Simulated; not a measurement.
# MnBi2Te4, PBE: a self-consistent calculation at fixed positions

Program: an electronic-structure code (development build), plane waves with its own PAW datasets. The cell is disordered. It was generated, and needn't be a real material.

## Input

Lengths are in Å, energies in eV and positions fractional. Keys for the starting density, mixing and convergence are left out.

```yaml
crystal:
  lattice:
    - [6.006875, 0.602133, 0.600556]
    - [-0.352978, 5.907557, -0.318934]
    - [-0.748913, 0.102492, 6.640519]
  atoms:
    - { symbol: Mn, position: [0.748571, 0.393455, 0.324606] }
    - { symbol: Bi, position: [0.888793, 0.639539, 0.874187] }
    - { symbol: Bi, position: [0.656947, 0.142383, 0.753205] }
    - { symbol: Te, position: [0.389031, 0.777429, 0.019386] }
    - { symbol: Te, position: [0.285969, 0.495981, 0.558754] }
    - { symbol: Te, position: [0.221455, 0.284571, 0.111219] }
    - { symbol: Te, position: [0.986426, 0.878842, 0.333713] }
kpoints:
  mp_grid: { grid: [3, 3, 3], shift: [0.5, 0.5, 0.5] }
magnetization:
  spin_polarized: false
scf:
  occupations: { method: fermi_dirac }
  lower_state_search: "off"
hamiltonian:
  pseudopotentials: { kind: paw }
  xc: pbe
basis:
  ecutwfc: 420
```

## Result

- Free energy: -56606.6664 eV per cell, -8086.6666 eV per atom (its zero depends on the PAW datasets)
- Energy extrapolated to zero smearing: -56606.4536 eV per cell
- Valence electrons: 109
- k-points at the start of the run: 14
- Spin: not polarised

Electrons near each atom are the smooth valence density's integral over a sphere (radii in Å: Mn 1.40, Bi 1.40, Te 1.40). The spheres may overlap, only waves up to 11 Å⁻¹ are summed, and the values aren't ionic charges.

| Atom | Electrons |
|---|---|
| Mn 1 | 13.74 |
| Bi 2 | 12.66 |
| Bi 3 | 12.66 |
| Te 4 | 13.96 |
| Te 5 | 13.90 |
| Te 6 | 13.92 |
| Te 7 | 13.91 |

Long-wave Fourier components of the smooth valence density, as its integral over the cell times exp(-iG·r), in electrons:

| h k l | d, Å | Re | Im |
|---|---|---|---|
| 0 0 1 | 6.680 | 7.59 | -8.12 |
| 1 0 0 | 6.063 | 5.04 | -2.62 |
| 0 1 0 | 5.920 | -15.0 | 0.72 |
| 1 0 -1 | 4.512 | 0.96 | 4.86 |
| 0 1 -1 | 4.501 | 9.76 | 8.16 |
| 1 0 1 | 4.467 | -11.7 | -18.7 |
| 0 1 1 | 4.364 | 3.53 | 7.88 |
| 1 1 0 | 4.310 | 4.89 | 13.1 |
| 1 -1 0 | 4.165 | -3.75 | -2.78 |
| 1 1 -1 | 3.672 | -2.49 | -8.42 |
| 1 1 1 | 3.574 | -33.5 | -26.4 |
| 1 -1 1 | 3.558 | -12.5 | -13.3 |
| 1 -1 -1 | 3.511 | 4.00 | 15.6 |
| 0 0 2 | 3.340 | -1.10 | 7.42 |

This state isn't known to be the ground state.
